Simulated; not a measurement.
# EuCuCr3, r2SCAN with spin-orbit coupling: a self-consistent calculation at fixed positions

Program: an electronic-structure code (development build), plane waves with its own PAW datasets. The cell is a known structure type with other elements put in, at an estimated volume. It was generated, and needn't be a real material.

## Input

Lengths are in Å, energies in eV and positions fractional. Keys for the starting density, mixing and convergence are left out.

```yaml
crystal:
  lattice:
    - [0.0, 4.012532, 0.0]
    - [4.012532, 0.0, 0.0]
    - [2.006266, 2.006266, -5.035709]
  atoms:
    - { symbol: Eu, position: [0.1352, 0.1352, 0.7296] }
    - { symbol: Cu, position: [0.52181, 0.52181, 0.95638] }
    - { symbol: Cr, position: [0.884, 0.384, 0.232] }
    - { symbol: Cr, position: [0.384, 0.884, 0.232] }
    - { symbol: Cr, position: [0.75099, 0.75099, 0.49802] }
kpoints:
  mp_grid: { grid: [5, 5, 4], shift: [0.5, 0.5, 0.5] }
magnetization:
  noncollinear: true
  spin_orbit: true
scf:
  occupations: { method: gaussian, width: 0.0138 }
hamiltonian:
  pseudopotentials: { kind: paw_fr }
  xc: r2scan
basis:
  ecutwfc: 500
```

## Result

- Free energy: -25525.9576 eV per cell, -5105.1915 eV per atom (its zero depends on the PAW datasets)
- Energy extrapolated to zero smearing: -25525.9571 eV per cell
- Valence electrons: 78
- k-points at the start of the run: 30
- Spin: spinor wavefunctions, with every site's spin moment under 0.01 μB

Electrons near each atom are the smooth valence density's integral over a sphere (radii in Å: Eu 1.40, Cu 1.40, Cr 1.40). The spheres may overlap, only waves up to 11 Å⁻¹ are summed, and the values aren't ionic charges.

| Atom | Electrons |
|---|---|
| Eu 1 | 14.74 |
| Cu 2 | 19.01 |
| Cr 3 | 13.49 |
| Cr 4 | 13.49 |
| Cr 5 | 13.70 |

Long-wave Fourier components of the smooth valence density, as its integral over the cell times exp(-iG·r), in electrons:

| h k l | d, Å | Re | Im |
|---|---|---|---|
| 0 0 1 | 5.036 | 5.47 | -6.04 |
| 0 1 0 | 3.728 | -8.10 | 4.32 |
| 0 1 1 | 3.728 | -8.10 | -4.32 |
| 1 0 0 | 3.728 | -8.10 | 4.32 |
| 1 0 1 | 3.728 | -8.10 | -4.32 |
| 1 1 1 | 2.837 | 14.2 | 0.00 |
| 1 -1 0 | 2.837 | 14.2 | 0.00 |
| 0 1 2 | 2.575 | -19.4 | 7.54 |
| 0 1 -1 | 2.575 | -19.4 | -7.54 |
| 1 0 2 | 2.575 | -19.4 | 7.54 |
| 1 0 -1 | 2.575 | -19.4 | -7.54 |
| 0 0 2 | 2.518 | -4.19 | 1.68 |
| 1 1 0 | 2.472 | 1.83 | -27.2 |
| 1 1 2 | 2.472 | 1.82 | 27.2 |

A later search on this cell and these settings reached a state 1701 meV per atom lower, so the state above isn't the ground state.
